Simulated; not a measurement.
# InO4H, PBE: a self-consistent calculation at fixed positions

Program: an electronic-structure code (development build), plane waves with its own PAW datasets. The system is an isolated atom, molecule or cluster in a periodic box.

## Input

Lengths are in Å, energies in eV and positions fractional. Keys for the starting density, mixing and convergence are left out.

```yaml
crystal:
  lattice:
    - [12.128308, 0.0, 0.0]
    - [0.0, 12.128308, 0.0]
    - [0.0, 0.0, 12.128308]
  atoms:
    - { symbol: In, position: [0.5, 0.5, 0.5], spin: 0.37 }
    - { symbol: O, position: [0.601037052, 0.601037052, 0.601037052] }
    - { symbol: H, position: [0.590933014, 0.590933014, 0.679797468] }
    - { symbol: O, position: [0.591755494, 0.408244506, 0.408244506] }
    - { symbol: O, position: [0.408244506, 0.591755494, 0.408244506] }
    - { symbol: O, position: [0.408244506, 0.408244506, 0.591755494] }
kpoints:
  mp_grid: { grid: [1, 1, 1], shift: [0.0, 0.0, 0.0] }
magnetization:
  spin_polarized: true
scf:
  occupations: { method: fermi_dirac }
  lower_state_search: "off"
hamiltonian:
  pseudopotentials: { kind: paw }
  xc: pbe
basis:
  ecutwfc: 420
total_charge: -1
```

## Result

- Free energy: -7876.2976 eV per cell, -1312.7163 eV per atom (its zero depends on the PAW datasets)
- Valence electrons: 39
- Spin: collinear
- Total spin moment of the cell: about 3.0 μB

Electrons near each atom are the smooth valence density's integral over a sphere (radii in Å: In 1.40, O 0.95, H 0.66). The spheres may overlap, only waves up to 11 Å⁻¹ are summed, and the values aren't ionic charges. The spin moments are the program's own, from other spheres that don't overlap.

| Atom | Electrons | Spin moment, μB |
|---|---|---|
| In 1 | 12.19 | 0.05 |
| O 2 | 5.76 | 0.02 |
| H 3 | 1.05 | 0.00 |
| O 4 | 5.41 | 0.80 |
| O 5 | 5.41 | 0.80 |
| O 6 | 5.41 | 0.79 |

Long-wave Fourier components of the smooth valence density, as its integral over the cell times exp(-iG·r), in electrons:

| h k l | d, Å | Re | Im |
|---|---|---|---|
| 0 0 1 | 12.128 | -33.1 | 1.10 |
| 0 1 0 | 12.128 | -33.4 | 0.80 |
| 1 0 0 | 12.128 | -33.4 | 0.80 |
| 0 1 1 | 8.576 | 27.8 | -1.17 |
| 0 1 -1 | 8.576 | 29.4 | 0.39 |
| 1 0 1 | 8.576 | 27.8 | -1.17 |
| 1 0 -1 | 8.576 | 29.4 | 0.39 |
| 1 1 0 | 8.576 | 28.2 | -1.07 |
| 1 -1 0 | 8.576 | 29.5 | 0.00 |
| 1 1 1 | 7.002 | -23.4 | -3.41 |
| 1 1 -1 | 7.002 | -25.7 | 4.34 |
| 1 -1 1 | 7.002 | -25.3 | 4.97 |
| 1 -1 -1 | 7.002 | -25.3 | -4.97 |
| 0 0 2 | 6.064 | 19.0 | -0.98 |

This state isn't known to be the ground state.
